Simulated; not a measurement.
# Re4S4, a composed functional: a self-consistent calculation at fixed positions

Program: an electronic-structure code (development build), plane waves with its own PAW datasets. The cell is a known structure type with other elements put in, at an estimated volume. It was generated, and needn't be a real material.

## Input

Lengths are in Å, energies in eV and positions fractional. Keys for the starting density, mixing and convergence are left out.

```yaml
crystal:
  lattice:
    - [3.850695, 0.0, 0.0]
    - [0.0, 3.850695, 0.0]
    - [0.0, 0.0, 10.886996]
  atoms:
    - { symbol: Re, position: [0.25, 0.25, 0.157] }
    - { symbol: Re, position: [0.25, 0.25, 0.657] }
    - { symbol: Re, position: [0.75, 0.75, 0.343] }
    - { symbol: Re, position: [0.75, 0.75, 0.843] }
    - { symbol: S, position: [0.0, 0.0, 0.0] }
    - { symbol: S, position: [0.5, 0.0, 0.5] }
    - { symbol: S, position: [0.5, 0.5, 0.0] }
    - { symbol: S, position: [0.0, 0.5, 0.5] }
kpoints:
  mp_grid: { grid: [3, 3, 1], shift: [0, 0, 0] }
magnetization:
  spin_polarized: false
scf:
  occupations: { method: fermi_dirac }
hamiltonian:
  pseudopotentials: { kind: paw }
  xc:
    exchange: pbe
    correlation: pbe
    exx: { coeff: 0.413, omega: 0.29 }
basis:
  ecutwfc: 420
```

## Result

The hybrid ran on the mesh above. Its free energy and density were then corrected to a 5×5×2 mesh, by adding the change that a PBE run showed between the two meshes.

- Free energy: -47073.4933 eV per cell, -5884.1867 eV per atom (its zero depends on the PAW datasets)
- Valence electrons: 84
- k-points at the start of the run: 3
- Spin: not polarised

Electrons near each atom are the smooth valence density's integral over a sphere (radii in Å: Re 1.40, S 1.32). The spheres may overlap, only waves up to 11 Å⁻¹ are summed, and the values aren't ionic charges.

| Atom | Electrons |
|---|---|
| Re 1 | 13.53 |
| Re 2 | 13.53 |
| Re 3 | 13.53 |
| Re 4 | 13.53 |
| S 5 | 5.71 |
| S 6 | 5.71 |
| S 7 | 5.71 |
| S 8 | 5.71 |

Long-wave Fourier components of the smooth valence density, as its integral over the cell times exp(-iG·r), in electrons:

| h k l | d, Å | Re | Im |
|---|---|---|---|
| 0 0 2 | 5.444 | -0.69 | 0.00 |
| 0 1 2 | 3.144 | -31.5 | 0.00 |
| 0 1 -2 | 3.144 | 31.5 | 0.00 |
| 1 0 2 | 3.144 | -31.5 | 0.00 |
| 1 0 -2 | 3.144 | 31.5 | 0.00 |
| 1 1 0 | 2.723 | -28.9 | 0.00 |
| 1 -1 0 | 2.723 | 28.9 | 0.00 |
| 0 0 4 | 2.722 | -12.8 | 0.00 |
| 1 1 1 | 2.642 | 7.79 | 0.00 |
| 1 1 -1 | 2.642 | 7.79 | 0.00 |
| 1 -1 1 | 2.642 | 7.79 | 0.00 |
| 1 -1 -1 | 2.642 | 7.79 | 0.00 |
| 1 1 2 | 2.435 | 9.37 | 0.00 |
| 1 1 -2 | 2.435 | 9.37 | 0.00 |

This state isn't known to be the ground state.
